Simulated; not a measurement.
# Na4Hg4, a composed functional: a self-consistent calculation at fixed positions

Program: an electronic-structure code (development build), plane waves with its own PAW datasets. The cell is strained, with displaced atoms. It was generated, and needn't be a real material.

## Input

Lengths are in Å, energies in eV and positions fractional. Keys for the starting density, mixing and convergence are left out.

```yaml
crystal:
  lattice:
    - [3.58643, 5.443849, 0.007925]
    - [3.583445, -5.44186, 0.003329]
    - [-0.008155, -0.002219, -5.240011]
  atoms:
    - { symbol: Na, position: [0.380105, 0.639994, 0.741041] }
    - { symbol: Na, position: [0.60335, 0.330576, 0.275762] }
    - { symbol: Hg, position: [0.26617, 0.126314, 0.696971] }
    - { symbol: Hg, position: [0.679528, 0.852015, 0.229753] }
    - { symbol: Hg, position: [0.114177, 0.345997, 0.273669] }
    - { symbol: Hg, position: [0.894564, 0.689258, 0.721804] }
    - { symbol: Na, position: [0.794876, 0.210705, 0.78061] }
    - { symbol: Na, position: [0.178322, 0.783743, 0.208931] }
kpoints:
  mp_grid: { grid: [3, 3, 4], shift: [0.0, 0.5, 0.5] }
magnetization:
  spin_polarized: false
scf:
  occupations: { method: fermi_dirac }
  lower_state_search: "off"
hamiltonian:
  pseudopotentials: { kind: paw }
  xc: { exchange: r2scan, correlation: pbe }
basis:
  ecutwfc: 500
```

## Result

- Free energy: -61259.6976 eV per cell, -7657.4622 eV per atom (its zero depends on the PAW datasets)
- Energy extrapolated to zero smearing: -61259.6515 eV per cell
- Valence electrons: 116
- k-points at the start of the run: 18
- Spin: not polarised

Electrons near each atom are the smooth valence density's integral over a sphere (radii in Å: Na 1.40, Hg 1.40). The spheres may overlap, only waves up to 11 Å⁻¹ are summed, and the values aren't ionic charges.

| Atom | Electrons |
|---|---|
| Na 1 | 8.27 |
| Na 2 | 8.26 |
| Hg 3 | 18.57 |
| Hg 4 | 18.54 |
| Hg 5 | 18.58 |
| Hg 6 | 18.57 |
| Na 7 | 8.27 |
| Na 8 | 8.33 |

Long-wave Fourier components of the smooth valence density, as its integral over the cell times exp(-iG·r), in electrons:

| h k l | d, Å | Re | Im |
|---|---|---|---|
| 1 0 0 | 5.989 | 11.2 | -2.52 |
| 0 1 0 | 5.986 | 0.88 | 2.63 |
| 1 -1 0 | 5.443 | 11.0 | 1.71 |
| 0 0 1 | 5.240 | -7.09 | -0.68 |
| 1 0 -1 | 3.950 | -6.49 | 0.94 |
| 0 1 -1 | 3.947 | 3.46 | 2.53 |
| 0 1 1 | 3.939 | -0.39 | 8.67 |
| 1 0 1 | 3.938 | 3.24 | 10.4 |
| 1 -1 -1 | 3.776 | -35.6 | 1.64 |
| 1 -1 1 | 3.773 | 24.3 | 10.4 |
| 1 1 0 | 3.585 | -23.8 | 0.92 |
| 2 -1 0 | 3.238 | -5.07 | -7.24 |
| 1 -2 0 | 3.237 | 3.26 | -6.06 |
| 2 0 0 | 2.995 | -22.8 | -8.80 |

This state isn't known to be the ground state.
